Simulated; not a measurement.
# C2OH6, r2SCAN: a self-consistent calculation at fixed positions

Program: an electronic-structure code (development build), plane waves with its own PAW datasets. The system is an isolated atom, molecule or cluster in a periodic box.

## Input

Lengths are in Å, energies in eV and positions fractional. Keys for the starting density, mixing and convergence are left out.

```yaml
crystal:
  lattice:
    - [14.159219, 0.0, 0.0]
    - [0.0, 13.902254, 0.0]
    - [0.0, 0.0, 13.484481]
  atoms:
    - { symbol: C, position: [0.449441459, 0.466530422, 0.523009927] }
    - { symbol: C, position: [0.536022105, 0.49817988, 0.479189357] }
    - { symbol: O, position: [0.551870227, 0.593856664, 0.486234742] }
    - { symbol: H, position: [0.383743031, 0.488147457, 0.477232339] }
    - { symbol: H, position: [0.44043692, 0.390836005, 0.536187044] }
    - { symbol: H, position: [0.439042027, 0.498184195, 0.597055202] }
    - { symbol: H, position: [0.539539253, 0.478002024, 0.402944798] }
    - { symbol: H, position: [0.596210226, 0.454951676, 0.520701775] }
    - { symbol: H, position: [0.616256969, 0.609163995, 0.47439506] }
kpoints:
  mp_grid: { grid: [1, 1, 1], shift: [0.0, 0.0, 0.0] }
magnetization:
  spin_polarized: false
scf:
  occupations: { method: gaussian, width: 0.0926 }
  lower_state_search: "off"
hamiltonian:
  pseudopotentials: { kind: paw }
  xc: r2scan
basis:
  ecutwfc: 500
```

## Result

- Free energy: -1167.6063 eV per cell, -129.7340 eV per atom (its zero depends on the PAW datasets)
- Energy extrapolated to zero smearing: -1167.6063 eV per cell
- Valence electrons: 20
- k-points at the start of the run: 1
- Spin: not polarised

Electrons near each atom are the smooth valence density's integral over a sphere (radii in Å: C 1.06, O 0.95, H 0.66). The spheres may overlap, only waves up to 11 Å⁻¹ are summed, and the values aren't ionic charges.

| Atom | Electrons |
|---|---|
| C 1 | 4.73 |
| C 2 | 5.06 |
| O 3 | 6.09 |
| H 4 | 0.81 |
| H 5 | 0.90 |
| H 6 | 0.87 |
| H 7 | 0.94 |
| H 8 | 0.81 |
| H 9 | 1.10 |

Long-wave Fourier components of the smooth valence density, as its integral over the cell times exp(-iG·r), in electrons:

| h k l | d, Å | Re | Im |
|---|---|---|---|
| 1 0 0 | 14.159 | -18.2 | 1.54 |
| 0 1 0 | 13.902 | -18.0 | 2.00 |
| 0 0 1 | 13.485 | -19.1 | -0.38 |
| 1 1 0 | 9.920 | 14.7 | -3.01 |
| 1 -1 0 | 9.920 | 18.1 | 0.68 |
| 1 0 1 | 9.765 | 18.1 | -1.18 |
| 1 0 -1 | 9.765 | 16.6 | -1.90 |
| 0 1 1 | 9.679 | 17.7 | -1.68 |
| 0 1 -1 | 9.679 | 16.6 | -2.31 |
| 1 1 1 | 7.991 | -15.1 | 2.76 |
| 1 1 -1 | 7.991 | -12.7 | 3.26 |
| 1 -1 1 | 7.991 | -17.4 | -1.04 |
| 1 -1 -1 | 7.991 | -17.0 | -0.32 |
| 2 0 0 | 7.080 | 13.5 | -2.83 |

This state isn't known to be the ground state.
